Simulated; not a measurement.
# Si2Os2Ho, r2SCAN +U: a self-consistent calculation at fixed positions

Program: an electronic-structure code (development build), plane waves with its own PAW datasets. The cell is strained, with displaced atoms. It was generated, and needn't be a real material.

## Input

Lengths are in Å, energies in eV and positions fractional. Keys for the starting density, mixing and convergence are left out.

```yaml
crystal:
  lattice:
    - [0.049339, 4.152925, -0.03709]
    - [4.135748, 0.049339, -0.046421]
    - [2.146941, 2.144596, -4.89763]
  atoms:
    - { symbol: Si, position: [0.418818, 0.443021, 0.204602] }
    - { symbol: Si, position: [0.619962, 0.634868, 0.757052] }
    - { symbol: Os, position: [0.737662, 0.26557, 0.475015] }
    - { symbol: Os, position: [0.220664, 0.731409, 0.512861] }
    - { symbol: Ho, position: [0.987652, 0.955594, 0.988775] }
kpoints:
  mp_grid: { grid: [5, 5, 4], shift: [0.0, 0.5, 0.5] }
magnetization:
  spin_polarized: true
scf:
  occupations: { method: gaussian, width: 0.161 }
hamiltonian:
  pseudopotentials: { kind: paw }
  xc: r2scan
  hubbard:
    projectors: all-electron-ortho-atomic
    sites:
      - { species: Ho, l: f, u_eff: 5.36 }
      - { species: Os, l: d, u_eff: 1.63 }
basis:
  ecutwfc: 500
```

## Result

- Free energy: -35404.3847 eV per cell, -7080.8769 eV per atom (its zero depends on the PAW datasets)
- Energy extrapolated to zero smearing: -35404.3628 eV per cell
- Valence electrons: 61
- k-points at the start of the run: 50
- Spin: collinear
- Total spin moment of the cell: about 4.6 μB

Electrons near each atom are the smooth valence density's integral over a sphere (radii in Å: Si 1.40, Os 1.40, Ho 1.40). The spheres may overlap, only waves up to 11 Å⁻¹ are summed, and the values aren't ionic charges. The spin moments are the program's own, from other spheres that don't overlap.

| Atom | Electrons | Spin moment, μB |
|---|---|---|
| Si 1 | 4.10 | -0.01 |
| Si 2 | 4.20 | -0.01 |
| Os 3 | 15.08 | 0.13 |
| Os 4 | 15.10 | 0.14 |
| Ho 5 | 18.80 | 4.06 |

Long-wave Fourier components of the smooth valence density, as its integral over the cell times exp(-iG·r), in electrons:

| h k l | d, Å | Re | Im |
|---|---|---|---|
| 0 0 1 | 4.854 | -7.54 | 0.34 |
| 1 0 1 | 3.842 | 14.2 | 2.55 |
| 0 1 1 | 3.834 | 11.7 | 5.64 |
| 1 0 0 | 3.793 | 13.7 | 1.72 |
| 0 1 0 | 3.774 | 9.45 | 4.97 |
| 1 1 1 | 2.965 | -3.69 | 1.70 |
| 1 -1 0 | 2.896 | -2.73 | -4.53 |
| 0 1 2 | 2.576 | 13.6 | 5.01 |
| 1 0 2 | 2.574 | 9.53 | 2.06 |
| 1 1 2 | 2.562 | 25.1 | 8.95 |
| 1 0 -1 | 2.531 | 9.61 | -0.30 |
| 0 1 -1 | 2.521 | 15.2 | 2.15 |
| 1 1 0 | 2.499 | 25.5 | 5.94 |
| 1 -1 -1 | 2.490 | 25.7 | -1.87 |

This state isn't known to be the ground state. An open f shell has many self-consistent states, and a run often ends in a higher one.
